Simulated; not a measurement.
# S8Mo6Yb, r2SCAN: a self-consistent calculation at fixed positions

Program: an electronic-structure code (development build), plane waves with its own PAW datasets. The cell is strained, with displaced atoms. It was generated, and needn't be a real material.

## Input

Lengths are in Å, energies in eV and positions fractional. Keys for the starting density, mixing and convergence are left out.

```yaml
crystal:
  lattice:
    - [6.670013, -0.084174, -0.018526]
    - [-0.011301, 6.690181, -0.015248]
    - [0.053435, 0.056347, 6.51868]
  atoms:
    - { symbol: S, position: [0.240992, 0.238604, 0.235355] }
    - { symbol: S, position: [0.767037, 0.756813, 0.767274] }
    - { symbol: S, position: [0.382053, 0.118987, 0.737524] }
    - { symbol: S, position: [0.745175, 0.367613, 0.120183] }
    - { symbol: S, position: [0.131716, 0.749862, 0.370508] }
    - { symbol: S, position: [0.62266, 0.867384, 0.249166] }
    - { symbol: S, position: [0.249473, 0.613964, 0.8741] }
    - { symbol: S, position: [0.873219, 0.262179, 0.626416] }
    - { symbol: Mo, position: [0.227197, 0.407266, 0.553368] }
    - { symbol: Mo, position: [0.559641, 0.225065, 0.413429] }
    - { symbol: Mo, position: [0.41261, 0.562091, 0.227056] }
    - { symbol: Mo, position: [0.779994, 0.583891, 0.432597] }
    - { symbol: Mo, position: [0.434598, 0.767396, 0.583655] }
    - { symbol: Mo, position: [0.57164, 0.441025, 0.774167] }
    - { symbol: Yb, position: [0.998063, 0.007695, 0.997123] }
kpoints:
  mp_grid: { grid: [3, 3, 3], shift: [0.0, 0.5, 0.5] }
magnetization:
  spin_polarized: false
scf:
  occupations: { method: fermi_dirac, width: 0.0265 }
  lower_state_search: standard
hamiltonian:
  pseudopotentials: { kind: paw }
  xc: r2scan
basis:
  ecutwfc: 500
```

## Result

- Free energy: -50872.8027 eV per cell, -3391.5202 eV per atom (its zero depends on the PAW datasets)
- Energy extrapolated to zero smearing: -50872.7852 eV per cell
- Valence electrons: 156
- k-points at the start of the run: 14
- Spin: not polarised

Electrons near each atom are the smooth valence density's integral over a sphere (radii in Å: S 1.32, Mo 1.40, Yb 1.40). The spheres may overlap, only waves up to 11 Å⁻¹ are summed, and the values aren't ionic charges.

| Atom | Electrons |
|---|---|
| S 1 | 5.60 |
| S 2 | 5.48 |
| S 3 | 5.49 |
| S 4 | 5.47 |
| S 5 | 5.47 |
| S 6 | 5.47 |
| S 7 | 5.49 |
| S 8 | 5.46 |
| Mo 9 | 12.84 |
| Mo 10 | 12.80 |
| Mo 11 | 12.84 |
| Mo 12 | 12.71 |
| Mo 13 | 12.79 |
| Mo 14 | 12.79 |
| Yb 15 | 21.90 |

Long-wave Fourier components of the smooth valence density, as the integral over the cell of the density times exp(-iG·r), in electrons:

| h k l | d, Å | Re | Im |
|---|---|---|---|
| 0 1 0 | 6.689 | -18.5 | -1.42 |
| 1 0 0 | 6.670 | -18.0 | -1.31 |
| 0 0 1 | 6.519 | -17.4 | -0.76 |
| 1 -1 0 | 4.757 | 27.2 | 1.47 |
| 1 1 0 | 4.690 | 27.5 | 0.28 |
| 0 1 1 | 4.684 | 27.8 | 0.03 |
| 1 0 1 | 4.675 | 27.7 | 1.43 |
| 0 1 -1 | 4.654 | 26.5 | -0.87 |
| 1 0 -1 | 4.649 | 26.5 | 1.31 |
| 1 -1 -1 | 3.844 | 22.5 | 0.55 |
| 1 -1 1 | 3.842 | 22.2 | 2.46 |
| 1 1 1 | 3.822 | 33.0 | 0.41 |
| 1 1 -1 | 3.792 | 22.7 | -1.24 |
| 0 2 0 | 3.345 | 8.65 | -1.99 |

This state isn't known to be the ground state.
